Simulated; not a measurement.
# LuS2Na, r2SCAN: a self-consistent calculation at fixed positions

Program: an electronic-structure code (development build), plane waves with its own PAW datasets. The cell is strained, with displaced atoms. It was generated, and needn't be a real material.

## Input

Lengths are in Å, energies in eV and positions fractional. Keys for the starting density, mixing and convergence are left out.

```yaml
crystal:
  lattice:
    - [1.842671, 3.390065, 0.075114]
    - [-1.832623, 3.384263, 0.070445]
    - [0.004541, -2.116101, 6.22078]
  atoms:
    - { symbol: Lu, position: [0.990383, 0.00011, 0.999804] }
    - { symbol: S, position: [0.245755, 0.254247, 0.76674] }
    - { symbol: S, position: [0.754392, 0.74542, 0.225622] }
    - { symbol: Na, position: [0.50088, 0.496, 0.497975] }
kpoints:
  mp_grid: { grid: [6, 6, 3], shift: [0.5, 0.5, 0.0] }
magnetization:
  spin_polarized: false
scf:
  occupations: { method: fermi_dirac }
  lower_state_search: "off"
hamiltonian:
  pseudopotentials: { kind: paw }
  xc: r2scan
basis:
  ecutwfc: 500
```

## Result

- Free energy: -18052.1147 eV per cell, -4513.0287 eV per atom (its zero depends on the PAW datasets)
- Energy extrapolated to zero smearing: -18052.1147 eV per cell
- Valence electrons: 46
- k-points at the start of the run: 54
- Spin: not polarised

Electrons near each atom are the smooth valence density's integral over a sphere (radii in Å: Lu 1.40, S 1.32, Na 1.40). The spheres may overlap, only waves up to 11 Å⁻¹ are summed, and the values aren't ionic charges.

| Atom | Electrons |
|---|---|
| Lu 1 | 22.99 |
| S 2 | 5.54 |
| S 3 | 5.56 |
| Na 4 | 8.38 |

Long-wave Fourier components of the smooth valence density, as its integral over the cell times exp(-iG·r), in electrons:

| h k l | d, Å | Re | Im |
|---|---|---|---|
| 0 0 1 | 6.265 | 15.6 | -0.04 |
| 1 1 -1 | 3.306 | 10.3 | 1.03 |
| 1 1 0 | 3.230 | 18.5 | 1.21 |
| 1 0 0 | 3.200 | 11.1 | 1.12 |
| 0 1 0 | 3.189 | 10.8 | -0.18 |
| 0 0 2 | 3.132 | 18.8 | -0.06 |
| 1 0 -1 | 3.036 | 18.5 | 1.04 |
| 0 1 -1 | 3.034 | 18.5 | 0.18 |
| 1 0 1 | 2.693 | 26.8 | 1.14 |
| 1 1 -2 | 2.691 | 26.6 | 0.68 |
| 0 1 1 | 2.683 | 26.7 | 0.35 |
| 1 1 1 | 2.572 | 8.77 | 0.74 |
| 0 1 -2 | 2.425 | 8.07 | -0.01 |
| 1 0 -2 | 2.424 | 7.87 | 1.11 |

This state isn't known to be the ground state.
